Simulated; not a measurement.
# Cs2Cr4, PBE with spin-orbit coupling: a self-consistent calculation at fixed positions

Program: an electronic-structure code (development build), plane waves with its own PAW datasets. The cell is a known structure type with other elements put in, at an estimated volume. It was generated, and needn't be a real material.

## Input

Lengths are in Å, energies in eV and positions fractional. Keys for the starting density, mixing and convergence are left out.

```yaml
crystal:
  lattice:
    - [0.0, 5.21062, 5.21062]
    - [5.21062, 0.0, 5.21062]
    - [5.21062, 5.21062, 0.0]
  atoms:
    - { symbol: Cs, position: [0.0, 0.0, 0.0] }
    - { symbol: Cs, position: [0.25, 0.25, 0.25] }
    - { symbol: Cr, position: [0.625, 0.625, 0.625] }
    - { symbol: Cr, position: [0.125, 0.625, 0.625] }
    - { symbol: Cr, position: [0.625, 0.625, 0.125] }
    - { symbol: Cr, position: [0.625, 0.125, 0.625] }
kpoints:
  mp_grid: { grid: [3, 3, 3], shift: [0.0, 0.0, 0.0] }
magnetization:
  noncollinear: true
  spin_orbit: true
scf:
  occupations: { method: fermi_dirac, width: 0.0272 }
hamiltonian:
  pseudopotentials: { kind: paw_fr }
  xc: pbe
basis:
  ecutwfc: 420
```

## Result

- Free energy: -24839.9760 eV per cell, -4139.9960 eV per atom (its zero depends on the PAW datasets)
- Energy extrapolated to zero smearing: -24839.9209 eV per cell
- Valence electrons: 74
- k-points at the start of the run: 4
- Spin: spinor wavefunctions, with every site's spin moment under 0.01 μB

Electrons near each atom are the smooth valence density's integral over a sphere (radii in Å: Cs 1.40, Cr 1.40). The spheres may overlap, only waves up to 11 Å⁻¹ are summed, and the values aren't ionic charges.

| Atom | Electrons |
|---|---|
| Cs 1 | 6.67 |
| Cs 2 | 6.67 |
| Cr 3 | 12.56 |
| Cr 4 | 12.56 |
| Cr 5 | 12.56 |
| Cr 6 | 12.56 |

Long-wave Fourier components of the smooth valence density, as its integral over the cell times exp(-iG·r), in electrons:

| h k l | d, Å | Re | Im |
|---|---|---|---|
| 0 0 1 | 6.017 | -11.1 | 11.1 |
| 0 1 0 | 6.017 | -11.1 | 11.1 |
| 1 0 0 | 6.017 | -11.1 | 11.1 |
| 1 1 1 | 6.017 | -11.1 | -11.1 |
| 1 2 1 | 3.684 | 8.47 | 0.00 |
| 2 1 1 | 3.684 | 8.47 | 0.00 |
| 0 1 -1 | 3.684 | 8.47 | 0.00 |
| 1 0 -1 | 3.684 | 8.47 | 0.00 |
| 1 1 2 | 3.684 | 8.47 | 0.00 |
| 1 -1 0 | 3.684 | 8.47 | 0.00 |
| 0 1 2 | 3.142 | 16.8 | 16.8 |
| 0 2 1 | 3.142 | 16.8 | 16.8 |
| 1 0 2 | 3.142 | 16.8 | 16.8 |
| 1 1 -1 | 3.142 | 16.8 | -16.8 |

A later search on this cell and these settings reached a state 1962 meV per atom lower, so the state above isn't the ground state.
